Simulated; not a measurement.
# Pd2Se2, LDA: a self-consistent calculation at fixed positions

Program: an electronic-structure code (development build), plane waves with its own PAW datasets. The cell is a known structure type with other elements put in, at an estimated volume. It was generated, and needn't be a real material.

## Input

Lengths are in Å, energies in eV and positions fractional. Keys for the starting density, mixing and convergence are left out.

```yaml
crystal:
  lattice:
    - [5.47280457, 2.73640228, 2.73640228]
    - [2.73640228, 5.47280457, 2.73640228]
    - [2.73640228, 2.73640228, 5.47280457]
  atoms:
    - { symbol: Pd, position: [0.0, 0.0, 0.0], spin: 2.0 }
    - { symbol: Pd, position: [0.5, 0.5, 0.5], spin: 2.0 }
    - { symbol: Se, position: [0.25, 0.25, 0.25] }
    - { symbol: Se, position: [0.75, 0.75, 0.75] }
kpoints:
  mp_grid: { grid: [5, 5, 5], shift: [0.5, 0.5, 0.5] }
magnetization:
  spin_polarized: true
scf:
  occupations: { method: fermi_dirac, width: 0.0379 }
hamiltonian:
  pseudopotentials: { kind: paw }
  xc: lda
basis:
  ecutwfc: 420
```

## Result

- Free energy: -24455.8078 eV per cell, -6113.9519 eV per atom (its zero depends on the PAW datasets)
- Energy extrapolated to zero smearing: -24455.8014 eV per cell
- Valence electrons: 68
- k-points at the start of the run: 19
- Spin: collinear, with every site's spin moment under 0.01 μB

Electrons near each atom are the smooth valence density's integral over a sphere (radii in Å: Pd 1.40, Se 1.40). The spheres may overlap, only waves up to 11 Å⁻¹ are summed, and the values aren't ionic charges.

| Atom | Electrons |
|---|---|
| Pd 1 | 17.06 |
| Pd 2 | 17.06 |
| Se 3 | 14.88 |
| Se 4 | 14.88 |

Long-wave Fourier components of the smooth valence density, as the integral over the cell of the density times exp(-iG·r), in electrons:

| h k l | d, Å | Re | Im |
|---|---|---|---|
| 0 1 1 | 3.160 | 1.82 | 0.00 |
| 1 0 1 | 3.160 | 1.82 | 0.00 |
| 1 1 0 | 3.160 | 1.82 | 0.00 |
| 2 2 2 | 3.160 | 1.84 | 0.00 |
| 1 1 2 | 2.736 | 41.7 | 0.00 |
| 1 2 1 | 2.736 | 41.7 | 0.00 |
| 2 1 1 | 2.736 | 41.7 | 0.00 |
| 0 1 -1 | 1.935 | 29.1 | 0.00 |
| 1 0 -1 | 1.935 | 29.1 | 0.00 |
| 1 -1 0 | 1.935 | 29.1 | 0.00 |
| 2 3 3 | 1.935 | 29.1 | 0.00 |
| 3 3 2 | 1.935 | 29.1 | 0.00 |
| 3 2 3 | 1.935 | 29.1 | 0.00 |
| 0 0 2 | 1.650 | -2.14 | 0.00 |

This state isn't known to be the ground state.
